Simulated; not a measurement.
# KIr4O8, r2SCAN: a self-consistent calculation at fixed positions

Program: an electronic-structure code (development build), plane waves with its own PAW datasets. The cell matches entry 4338122 of the Crystallography Open Database, at 0.988 times its volume per atom.

## Input

Lengths are in Å, energies in eV and positions fractional. Keys for the starting density, mixing and convergence are left out.

```yaml
crystal:
  lattice:
    - [0.0, 0.0, 3.137312]
    - [5.004997, -5.004997, 1.568656]
    - [5.004997, 5.004997, -1.568656]
  atoms:
    - { symbol: K, position: [0.5, 0.0, 0.0] }
    - { symbol: Ir, position: [0.1664, 0.18473, 0.51753] }
    - { symbol: Ir, position: [0.35113, 0.48247, 0.18472] }
    - { symbol: Ir, position: [0.8336, 0.81527, 0.48247] }
    - { symbol: Ir, position: [0.64887, 0.51753, 0.81528] }
    - { symbol: O, position: [0.5451, 0.2951, 0.3853] }
    - { symbol: O, position: [0.8402, 0.6147, 0.2951] }
    - { symbol: O, position: [0.4549, 0.7049, 0.6147] }
    - { symbol: O, position: [0.1598, 0.3853, 0.7049] }
    - { symbol: O, position: [0.7968, 0.0516, 0.6452] }
    - { symbol: O, position: [0.8484, 0.3548, 0.0516] }
    - { symbol: O, position: [0.2032, 0.9484, 0.3548] }
    - { symbol: O, position: [0.1516, 0.6452, 0.9484] }
kpoints:
  mp_grid: { grid: [6, 3, 3], shift: [0.0, 0.5, 0.5] }
magnetization:
  spin_polarized: false
scf:
  occupations: { method: fermi_dirac }
  lower_state_search: "off"
hamiltonian:
  pseudopotentials: { kind: paw }
  xc: r2scan
basis:
  ecutwfc: 500
```

## Result

- Free energy: -53878.3157 eV per cell, -4144.4858 eV per atom (its zero depends on the PAW datasets)
- Energy extrapolated to zero smearing: -53878.1881 eV per cell
- Valence electrons: 125
- k-points at the start of the run: 28
- Spin: not polarised

Electrons near each atom are the smooth valence density's integral over a sphere (radii in Å: K 1.40, Ir 1.40, O 0.95). The spheres may overlap, only waves up to 11 Å⁻¹ are summed, and the values aren't ionic charges.

| Atom | Electrons |
|---|---|
| K 1 | 7.82 |
| Ir 2 | 16.54 |
| Ir 3 | 16.54 |
| Ir 4 | 16.54 |
| Ir 5 | 16.54 |
| O 6 | 5.81 |
| O 7 | 5.81 |
| O 8 | 5.81 |
| O 9 | 5.81 |
| O 10 | 5.76 |
| O 11 | 5.76 |
| O 12 | 5.76 |
| O 13 | 5.76 |

Long-wave Fourier components of the smooth valence density, as its integral over the cell times exp(-iG·r), in electrons:

| h k l | d, Å | Re | Im |
|---|---|---|---|
| 0 0 1 | 7.078 | -18.1 | 0.00 |
| 0 1 0 | 7.078 | -18.1 | 0.00 |
| 0 1 1 | 5.005 | -22.6 | 0.00 |
| 0 1 -1 | 5.005 | -22.6 | 0.00 |
| 0 0 2 | 3.539 | 10.6 | 0.00 |
| 0 2 0 | 3.539 | 10.6 | 0.00 |
| 0 1 2 | 3.165 | 18.4 | 0.00 |
| 0 1 -2 | 3.165 | 33.4 | 0.00 |
| 0 2 1 | 3.165 | 33.4 | 0.00 |
| 0 2 -1 | 3.165 | 18.4 | 0.00 |
| 1 0 0 | 2.994 | -2.80 | 0.00 |
| 1 0 -1 | 2.994 | -2.80 | 0.00 |
| 1 1 0 | 2.994 | -2.80 | 0.00 |
| 1 1 -1 | 2.994 | -2.80 | 0.00 |

This state isn't known to be the ground state.
